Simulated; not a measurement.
# ThAs, r2SCAN: a self-consistent calculation at fixed positions

Program: an electronic-structure code (development build), plane waves with its own PAW datasets. The cell is a known structure type with other elements put in, then strained and with its atoms displaced. It was generated, and needn't be a real material.

## Input

Lengths are in Å, energies in eV and positions fractional. Keys for the starting density, mixing and convergence are left out.

```yaml
crystal:
  lattice:
    - [0.066345, 2.932517, 2.850941]
    - [2.960569, -0.072028, 2.989314]
    - [2.979581, 3.089901, -0.091039]
  atoms:
    - { symbol: Th, position: [0.904518, 0.041292, 0.026177] }
    - { symbol: As, position: [0.448026, 0.447035, 0.527129] }
kpoints:
  mp_grid: { grid: [5, 5, 5], shift: [0.0, 0.0, 0.5] }
magnetization:
  spin_polarized: false
scf:
  occupations: { method: fermi_dirac }
  lower_state_search: "off"
hamiltonian:
  pseudopotentials: { kind: paw }
  xc: r2scan
basis:
  ecutwfc: 500
```

## Result

- Free energy: -18111.7557 eV per cell, -9055.8778 eV per atom (its zero depends on the PAW datasets)
- Energy extrapolated to zero smearing: -18111.7296 eV per cell
- Valence electrons: 27
- k-points at the start of the run: 63
- Spin: not polarised

Electrons near each atom are the smooth valence density's integral over a sphere (radii in Å: Th 1.40, As 1.40). The spheres may overlap, only waves up to 11 Å⁻¹ are summed, and the values aren't ionic charges.

| Atom | Electrons |
|---|---|
| Th 1 | 8.58 |
| As 2 | 14.48 |

Long-wave Fourier components of the smooth valence density, as its integral over the cell times exp(-iG·r), in electrons:

| h k l | d, Å | Re | Im |
|---|---|---|---|
| 0 0 1 | 3.542 | -6.04 | 1.08 |
| 0 1 0 | 3.514 | -5.70 | -4.98 |
| 1 1 1 | 3.406 | -4.98 | -4.35 |
| 1 0 0 | 3.305 | -6.48 | -0.88 |
| 1 0 1 | 3.039 | 13.7 | 3.24 |
| 1 1 0 | 2.959 | 11.4 | 7.37 |
| 0 1 1 | 2.936 | 13.1 | 0.15 |
| 0 1 -1 | 2.206 | 8.52 | 3.66 |
| 1 1 2 | 2.143 | 8.67 | 2.42 |
| 1 2 1 | 2.103 | 6.40 | 5.39 |
| 1 -1 0 | 2.081 | 8.25 | 0.89 |
| 1 0 -1 | 2.066 | 7.32 | 4.32 |
| 2 1 1 | 2.043 | 5.82 | 6.13 |
| 1 0 2 | 1.875 | -5.89 | 0.27 |

This state isn't known to be the ground state.
